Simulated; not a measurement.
# KNdS2, r2SCAN: a self-consistent calculation at fixed positions

Program: an electronic-structure code (development build), plane waves with its own PAW datasets. The cell is disordered. It was generated, and needn't be a real material.

## Input

Lengths are in Å, energies in eV and positions fractional. Keys for the starting density, mixing and convergence are left out.

```yaml
crystal:
  lattice:
    - [4.224437, -0.435724, 0.928061]
    - [-0.66599, 5.048023, 0.333803]
    - [0.263851, -0.898404, 5.217129]
  atoms:
    - { symbol: K, position: [0.461599, 0.581907, 0.1658] }
    - { symbol: Nd, position: [0.154428, 0.877568, 0.72425] }
    - { symbol: S, position: [0.985374, 0.349741, 0.896759] }
    - { symbol: S, position: [0.603569, 0.386951, 0.614006] }
kpoints:
  mp_grid: { grid: [5, 4, 4], shift: [0.5, 0.5, 0.0] }
magnetization:
  spin_polarized: false
scf:
  occupations: { method: fermi_dirac, width: 0.0101 }
  lower_state_search: standard
hamiltonian:
  pseudopotentials: { kind: paw }
  xc: r2scan
basis:
  ecutwfc: 500
```

## Result

- Free energy: -10698.4370 eV per cell, -2674.6093 eV per atom (its zero depends on the PAW datasets)
- Energy extrapolated to zero smearing: -10698.4320 eV per cell
- Valence electrons: 35
- k-points at the start of the run: 40
- Spin: not polarised

Electrons near each atom are the smooth valence density's integral over a sphere (radii in Å: K 1.40, Nd 1.40, S 1.32). The spheres may overlap, only waves up to 11 Å⁻¹ are summed, and the values aren't ionic charges.

| Atom | Electrons |
|---|---|
| K 1 | 7.99 |
| Nd 2 | 11.56 |
| S 3 | 5.40 |
| S 4 | 5.27 |

Long-wave Fourier components of the smooth valence density, as its integral over the cell times exp(-iG·r), in electrons:

| h k l | d, Å | Re | Im |
|---|---|---|---|
| 0 0 1 | 5.088 | 2.10 | 9.87 |
| 0 1 0 | 4.979 | -5.06 | 3.61 |
| 1 0 0 | 4.103 | -0.24 | -6.10 |
| 1 0 1 | 3.697 | 5.30 | 8.79 |
| 0 1 -1 | 3.660 | -3.22 | -7.25 |
| 1 -1 0 | 3.511 | 1.36 | -4.54 |
| 0 1 1 | 3.465 | -2.94 | 6.95 |
| 1 -1 1 | 3.323 | 11.1 | 1.85 |
| 1 1 0 | 2.906 | 12.1 | -4.61 |
| 1 0 -1 | 2.852 | -2.57 | -8.40 |
| 1 1 1 | 2.707 | -0.06 | 0.52 |
| 1 -1 -1 | 2.591 | -7.85 | 9.07 |
| 0 0 2 | 2.544 | -6.38 | -5.39 |
| 0 2 0 | 2.490 | 1.96 | 4.51 |

This state isn't known to be the ground state.
